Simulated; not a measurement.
# Cu2Bi2Sr2, r2SCAN: a self-consistent calculation at fixed positions

Program: an electronic-structure code (development build), plane waves with its own PAW datasets. The cell is a known structure type with other elements put in, then strained and with its atoms displaced. It was generated, and needn't be a real material.

## Input

Lengths are in Å, energies in eV and positions fractional. Keys for the starting density, mixing and convergence are left out.

```yaml
crystal:
  lattice:
    - [4.697228, -0.050088, -0.018329]
    - [-2.391992, 4.100597, 0.048761]
    - [-0.036604, 0.091308, 9.280281]
  atoms:
    - { symbol: Cu, position: [0.344701, 0.647636, 0.769746] }
    - { symbol: Cu, position: [0.735683, 0.405092, 0.250468] }
    - { symbol: Bi, position: [0.332959, 0.635531, 0.234959] }
    - { symbol: Bi, position: [0.709204, 0.353641, 0.772297] }
    - { symbol: Sr, position: [0.9925, 0.011144, 0.995922] }
    - { symbol: Sr, position: [0.072415, 0.037056, 0.503517] }
kpoints:
  mp_grid: { grid: [5, 5, 2], shift: [0.0, 0.0, 0.5] }
magnetization:
  spin_polarized: false
scf:
  occupations: { method: fermi_dirac, width: 0.066 }
  lower_state_search: "off"
hamiltonian:
  pseudopotentials: { kind: paw }
  xc: r2scan
basis:
  ecutwfc: 500
```

## Result

- Free energy: -45197.9991 eV per cell, -7532.9999 eV per atom (its zero depends on the PAW datasets)
- Energy extrapolated to zero smearing: -45197.9944 eV per cell
- Valence electrons: 88
- k-points at the start of the run: 25
- Spin: not polarised

Electrons near each atom are the smooth valence density's integral over a sphere (radii in Å: Cu 1.40, Bi 1.40, Sr 1.40). The spheres may overlap, only waves up to 11 Å⁻¹ are summed, and the values aren't ionic charges.

| Atom | Electrons |
|---|---|
| Cu 1 | 18.43 |
| Cu 2 | 18.49 |
| Bi 3 | 13.07 |
| Bi 4 | 13.04 |
| Sr 5 | 8.00 |
| Sr 6 | 7.93 |

Long-wave Fourier components of the smooth valence density, as the integral over the cell of the density times exp(-iG·r), in electrons:

| h k l | d, Å | Re | Im |
|---|---|---|---|
| 0 0 1 | 9.279 | 5.52 | 0.20 |
| 0 0 2 | 4.639 | -41.7 | 5.31 |
| 1 -1 0 | 4.107 | -10.9 | 2.20 |
| 0 1 0 | 4.074 | -24.4 | 1.58 |
| 1 0 0 | 4.032 | -6.78 | 1.37 |
| 1 -1 -1 | 3.778 | 10.2 | 3.66 |
| 0 1 1 | 3.757 | -8.83 | 6.63 |
| 1 -1 1 | 3.733 | -13.6 | 3.67 |
| 0 1 -1 | 3.704 | 4.13 | -2.35 |
| 1 0 1 | 3.702 | 9.87 | -3.14 |
| 1 0 -1 | 3.694 | -12.5 | 6.37 |
| 1 -1 -2 | 3.100 | 28.9 | -0.44 |
| 0 0 3 | 3.093 | -10.8 | 2.09 |
| 0 1 2 | 3.091 | 40.3 | -6.96 |

This state isn't known to be the ground state.
